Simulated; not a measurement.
# CdSnNa2S4, a composed functional: a self-consistent calculation at fixed positions

Program: an electronic-structure code (development build), plane waves with its own PAW datasets. The cell is strained, with displaced atoms. It was generated, and needn't be a real material.

## Input

Lengths are in Å, energies in eV and positions fractional. Keys for the starting density, mixing and convergence are left out.

```yaml
crystal:
  lattice:
    - [4.731689, 4.666449, 0.024864]
    - [4.807393, -4.741036, 0.214311]
    - [4.656355, 0.056675, -4.654549]
  atoms:
    - { symbol: Cd, position: [0.997259, 0.01208, 0.479566] }
    - { symbol: Sn, position: [0.256705, 0.752703, 0.981703] }
    - { symbol: Na, position: [0.783103, 0.189212, 0.017406] }
    - { symbol: Na, position: [0.546798, 0.467335, 0.492393] }
    - { symbol: S, position: [0.608415, 0.847007, 0.980826] }
    - { symbol: S, position: [0.129248, 0.385555, 0.044747] }
    - { symbol: S, position: [0.3348, 0.070205, 0.564009] }
    - { symbol: S, position: [0.925355, 0.669282, 0.435961] }
kpoints:
  mp_grid: { grid: [4, 3, 4], shift: [0.0, 0.5, 0.0] }
magnetization:
  spin_polarized: false
scf:
  occupations: { method: fermi_dirac }
  lower_state_search: "off"
hamiltonian:
  pseudopotentials: { kind: paw }
  xc: { exchange: r2scan, correlation: pbe }
basis:
  ecutwfc: 500
```

## Result

- Free energy: -20914.6495 eV per cell, -2614.3312 eV per atom (its zero depends on the PAW datasets)
- Energy extrapolated to zero smearing: -20914.6495 eV per cell
- Valence electrons: 76
- k-points at the start of the run: 26
- Spin: not polarised

Electrons near each atom are the smooth valence density's integral over a sphere (radii in Å: Cd 1.40, Sn 1.40, Na 1.40, S 1.32). The spheres may overlap, only waves up to 11 Å⁻¹ are summed, and the values aren't ionic charges.

| Atom | Electrons |
|---|---|
| Cd 1 | 18.70 |
| Sn 2 | 12.33 |
| Na 3 | 8.17 |
| Na 4 | 8.24 |
| S 5 | 5.37 |
| S 6 | 5.42 |
| S 7 | 5.41 |
| S 8 | 5.38 |

Long-wave Fourier components of the smooth valence density, as the integral over the cell of the density times exp(-iG·r), in electrons:

| h k l | d, Å | Re | Im |
|---|---|---|---|
| 0 1 0 | 5.674 | 14.0 | 4.19 |
| 1 0 0 | 5.467 | 12.3 | -3.45 |
| 1 0 1 | 5.436 | -7.29 | -10.8 |
| 0 1 1 | 5.350 | -10.0 | 7.51 |
| 0 0 1 | 4.767 | -5.50 | -2.83 |
| 1 1 1 | 4.765 | -5.56 | 0.12 |
| 1 -1 0 | 4.701 | 5.78 | 2.40 |
| 1 1 0 | 3.454 | 25.3 | -1.41 |
| 1 -1 1 | 3.415 | -33.6 | 15.9 |
| 0 2 1 | 3.371 | -35.5 | 4.38 |
| 2 0 1 | 3.322 | -35.1 | -7.69 |
| 1 1 2 | 3.292 | 25.0 | 4.31 |
| 1 -1 -1 | 3.283 | -34.7 | 20.1 |
| 0 1 -1 | 2.946 | -4.50 | 2.99 |

This state isn't known to be the ground state.
